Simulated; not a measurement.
# Li2O8P2Ni, PBE +U: a self-consistent calculation at fixed positions

Program: an electronic-structure code (development build), plane waves with its own PAW datasets. The cell is a crystal's, with a point defect. It was generated, and needn't be a real material.

## Input

Lengths are in Å, energies in eV and positions fractional. Keys for the starting density, mixing and convergence are left out.

```yaml
crystal:
  lattice:
    - [2.752483, 4.069202, 0.101401]
    - [2.853899, -4.136062, -0.084314]
    - [-0.01953, -0.139942, -6.297384]
  atoms:
    - { symbol: Li, position: [0.685722, 0.346529, 0.755876] }
    - { symbol: Li, position: [0.324644, 0.675923, 0.256224] }
    - { symbol: O, position: [0.249427, 0.745842, 0.944982] }
    - { symbol: O, position: [0.756451, 0.258923, 0.46396] }
    - { symbol: O, position: [0.756807, 0.254221, 0.051042] }
    - { symbol: O, position: [0.251721, 0.746748, 0.533794] }
    - { symbol: P, position: [0.345203, 0.63356, 0.754963] }
    - { symbol: P, position: [0.655938, 0.347092, 0.25411] }
    - { symbol: O, position: [0.727707, 0.760321, 0.738958] }
    - { symbol: O, position: [0.285525, 0.231834, 0.252623] }
    - { symbol: O, position: [0.759845, 0.674927, 0.237169] }
    - { symbol: O, position: [0.244746, 0.300417, 0.754783] }
    - { symbol: Ni, position: [0.989709, 0.994502, 0.485162] }
kpoints:
  mp_grid: { grid: [4, 4, 3], shift: [0.5, 0.0, 0.5] }
magnetization:
  spin_polarized: false
scf:
  occupations: { method: gaussian, width: 0.2881 }
  lower_state_search: "off"
hamiltonian:
  pseudopotentials: { kind: paw }
  xc: pbe
  hubbard:
    projectors: all-electron-ortho-atomic
    sites: [{ species: Ni, l: d, u_eff: 4.1 }]
total_charge: 1
basis:
  ecutwfc: 420
```

## Result

- Free energy: -12302.5585 eV per cell, -946.3507 eV per atom (its zero depends on the PAW datasets)
- Energy extrapolated to zero smearing: -12302.3842 eV per cell
- Valence electrons: 81
- k-points at the start of the run: 24
- Spin: not polarised

Electrons near each atom are the smooth valence density's integral over a sphere (radii in Å: Li 1.40, O 0.95, P 1.39, Ni 1.38). The spheres may overlap, only waves up to 11 Å⁻¹ are summed, and the values aren't ionic charges.

| Atom | Electrons |
|---|---|
| Li 1 | 3.32 |
| Li 2 | 3.23 |
| O 3 | 5.75 |
| O 4 | 5.86 |
| O 5 | 5.71 |
| O 6 | 5.74 |
| P 7 | 8.58 |
| P 8 | 9.22 |
| O 9 | 5.54 |
| O 10 | 5.59 |
| O 11 | 5.74 |
| O 12 | 5.70 |
| Ni 13 | 17.12 |

Eigenvalues of the Hubbard occupation matrices (for one spin):

- Ni 13 3d: 0.49 0.66 0.99 1.00 1.00

Long-wave Fourier components of the smooth valence density, as its integral over the cell times exp(-iG·r), in electrons:

| h k l | d, Å | Re | Im |
|---|---|---|---|
| 0 0 1 | 6.293 | -16.5 | -1.46 |
| 0 1 0 | 4.681 | 5.82 | 0.18 |
| 1 0 0 | 4.575 | 9.39 | 1.12 |
| 1 -1 0 | 4.099 | 9.61 | -0.79 |
| 0 1 1 | 3.792 | -20.8 | -1.93 |
| 1 0 -1 | 3.756 | -19.9 | 0.23 |
| 0 1 -1 | 3.720 | -8.51 | 0.67 |
| 1 0 1 | 3.647 | -8.56 | -1.97 |
| 1 -1 -1 | 3.507 | -6.50 | -0.06 |
| 1 -1 1 | 3.366 | -20.4 | -0.99 |
| 0 0 2 | 3.146 | 3.86 | 2.40 |
| 1 1 0 | 2.803 | 19.6 | 0.17 |
| 0 1 2 | 2.635 | 17.3 | 2.86 |
| 1 0 -2 | 2.631 | 13.3 | -1.33 |

This state isn't known to be the ground state.
